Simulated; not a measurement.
# O6Pb2TeMg, r2SCAN: a self-consistent calculation at fixed positions

Program: an electronic-structure code (development build), plane waves with its own PAW datasets. The cell is a slab in vacuum. It was generated, and needn't be a real material.

## Input

Lengths are in Å, energies in eV and positions fractional. Keys for the starting density, mixing and convergence are left out.

```yaml
crystal:
  lattice:
    - [5.675174, 0.0, 0.0]
    - [0.421113, 8.237441, 0.0]
    - [0.0, 0.0, 19.10060022]
  atoms:
    - { symbol: O, position: [0.403165, 0.145922, 0.55204002] }
    - { symbol: O, position: [0.908397, 0.63683, 0.53080701] }
    - { symbol: O, position: [0.374434, 0.624608, 0.53776885] }
    - { symbol: O, position: [0.881797, 0.129973, 0.55498781] }
    - { symbol: O, position: [0.110517, 0.394127, 0.46849651] }
    - { symbol: O, position: [0.116899, 0.861453, 0.46199429] }
    - { symbol: Pb, position: [0.645699, 0.361344, 0.46889672] }
    - { symbol: Pb, position: [0.692326, 0.879324, 0.47856058] }
    - { symbol: Te, position: [0.122799, 0.628464, 0.44501219] }
    - { symbol: Mg, position: [0.115761, 0.138362, 0.4747329] }
kpoints:
  mp_grid: { grid: [3, 3, 1], shift: [0.5, 0.0, 0.0] }
magnetization:
  spin_polarized: false
scf:
  occupations: { method: methfessel_paxton, width: 0.2388 }
  lower_state_search: "off"
hamiltonian:
  pseudopotentials: { kind: paw }
  xc: r2scan
efield:
  axis: 3
  dipole_correction: true
basis:
  ecutwfc: 500
```

## Result

- Free energy: -36160.5782 eV per cell, -3616.0578 eV per atom (its zero depends on the PAW datasets)
- Energy extrapolated to zero smearing: -36160.5812 eV per cell
- Valence electrons: 90
- k-points at the start of the run: 5
- Spin: not polarised

Electrons near each atom are the smooth valence density's integral over a sphere (radii in Å: O 0.95, Pb 1.40, Te 1.40, Mg 1.40). The spheres may overlap, only waves up to 11 Å⁻¹ are summed, and the values aren't ionic charges.

| Atom | Electrons |
|---|---|
| O 1 | 5.28 |
| O 2 | 5.48 |
| O 3 | 5.32 |
| O 4 | 5.33 |
| O 5 | 5.66 |
| O 6 | 5.69 |
| Pb 7 | 11.69 |
| Pb 8 | 11.75 |
| Te 9 | 14.35 |
| Mg 10 | 9.07 |

Long-wave Fourier components of the smooth valence density, as its integral over the cell times exp(-iG·r), in electrons:

| h k l | d, Å | Re | Im |
|---|---|---|---|
| 0 0 1 | 19.101 | -86.1 | -7.12 |
| 0 0 2 | 9.550 | 75.2 | 13.1 |
| 0 1 0 | 8.237 | -4.31 | 2.97 |
| 0 1 1 | 7.564 | 7.14 | 0.88 |
| 0 1 -1 | 7.564 | 0.63 | -6.30 |
| 0 0 3 | 6.367 | -59.5 | -17.3 |
| 0 1 2 | 6.238 | -8.37 | -4.24 |
| 0 1 -2 | 6.238 | 2.87 | 8.29 |
| 1 0 0 | 5.668 | 14.0 | -3.52 |
| 1 0 1 | 5.434 | -15.7 | -1.26 |
| 1 0 -1 | 5.434 | -10.9 | 7.32 |
| 0 1 3 | 5.037 | 7.70 | 6.30 |
| 0 1 -3 | 5.037 | -5.28 | -8.52 |
| 1 0 2 | 4.874 | 15.5 | 6.21 |

This state isn't known to be the ground state.
